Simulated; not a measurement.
# B4Ir4Ca2, r2SCAN with spin-orbit coupling: a self-consistent calculation at fixed positions

Program: an electronic-structure code (development build), plane waves with its own PAW datasets. The cell matches entry 7209442 of the Crystallography Open Database, at 1.011 times its volume per atom.

## Input

Lengths are in Å, energies in eV and positions fractional. Keys for the starting density, mixing and convergence are left out.

```yaml
crystal:
  lattice:
    - [0.0, 4.644747, 2.948815]
    - [0.0, -4.644747, 2.948815]
    - [5.382327, 0.0, -2.948815]
  atoms:
    - { symbol: B, position: [0.3202, 0.6798, 0.0] }
    - { symbol: B, position: [0.6798, 0.3202, 0.0] }
    - { symbol: B, position: [0.4298, 0.5702, 0.5] }
    - { symbol: B, position: [0.0702, 0.9298, 0.5] }
    - { symbol: Ir, position: [0.371, 0.371, 0.742] }
    - { symbol: Ir, position: [0.629, 0.629, 0.258] }
    - { symbol: Ir, position: [0.379, 0.879, 0.758] }
    - { symbol: Ir, position: [0.121, 0.621, 0.242] }
    - { symbol: Ca, position: [0.0, 0.0, 0.0] }
    - { symbol: Ca, position: [0.75, 0.25, 0.5] }
kpoints:
  mp_grid: { grid: [4, 4, 4], shift: [0.0, 0.0, 0.0] }
magnetization:
  noncollinear: true
  spin_orbit: true
scf:
  occupations: { method: fermi_dirac }
hamiltonian:
  pseudopotentials: { kind: paw_fr }
  xc: r2scan
basis:
  ecutwfc: 500
```

## Result

- Free energy: -51971.6938 eV per cell, -5197.1694 eV per atom (its zero depends on the PAW datasets)
- Energy extrapolated to zero smearing: -51971.6707 eV per cell
- Valence electrons: 100
- k-points at the start of the run: 18
- Spin: spinor wavefunctions, with every site's spin moment under 0.01 μB

Electrons near each atom are the smooth valence density's integral over a sphere (radii in Å: B 1.15, Ir 1.40, Ca 1.40). The spheres may overlap, only waves up to 11 Å⁻¹ are summed, and the values aren't ionic charges.

| Atom | Electrons |
|---|---|
| B 1 | 3.17 |
| B 2 | 3.17 |
| B 3 | 3.17 |
| B 4 | 3.17 |
| Ir 5 | 16.45 |
| Ir 6 | 16.45 |
| Ir 7 | 16.45 |
| Ir 8 | 16.45 |
| Ca 9 | 8.45 |
| Ca 10 | 8.45 |

Long-wave Fourier components of the smooth valence density, as its integral over the cell times exp(-iG·r), in electrons:

| h k l | d, Å | Re | Im |
|---|---|---|---|
| 0 1 0 | 4.519 | -12.8 | 12.8 |
| 0 1 -1 | 4.519 | -12.8 | -12.8 |
| 1 0 0 | 4.519 | -12.8 | -12.8 |
| 1 0 -1 | 4.519 | -12.8 | 12.8 |
| 1 -1 1 | 3.516 | 5.79 | 0.00 |
| 1 -1 -1 | 3.516 | 5.79 | 0.00 |
| 0 1 1 | 2.911 | 19.1 | 19.1 |
| 0 1 -2 | 2.911 | 19.1 | -19.1 |
| 1 0 1 | 2.911 | 19.1 | -19.1 |
| 1 0 -2 | 2.911 | 19.1 | 19.1 |
| 0 0 2 | 2.691 | -20.4 | 0.00 |
| 1 -2 0 | 2.657 | -4.94 | 4.94 |
| 1 -2 1 | 2.657 | -4.94 | -4.94 |
| 2 -1 0 | 2.657 | -4.94 | 4.94 |

This state isn't known to be the ground state.
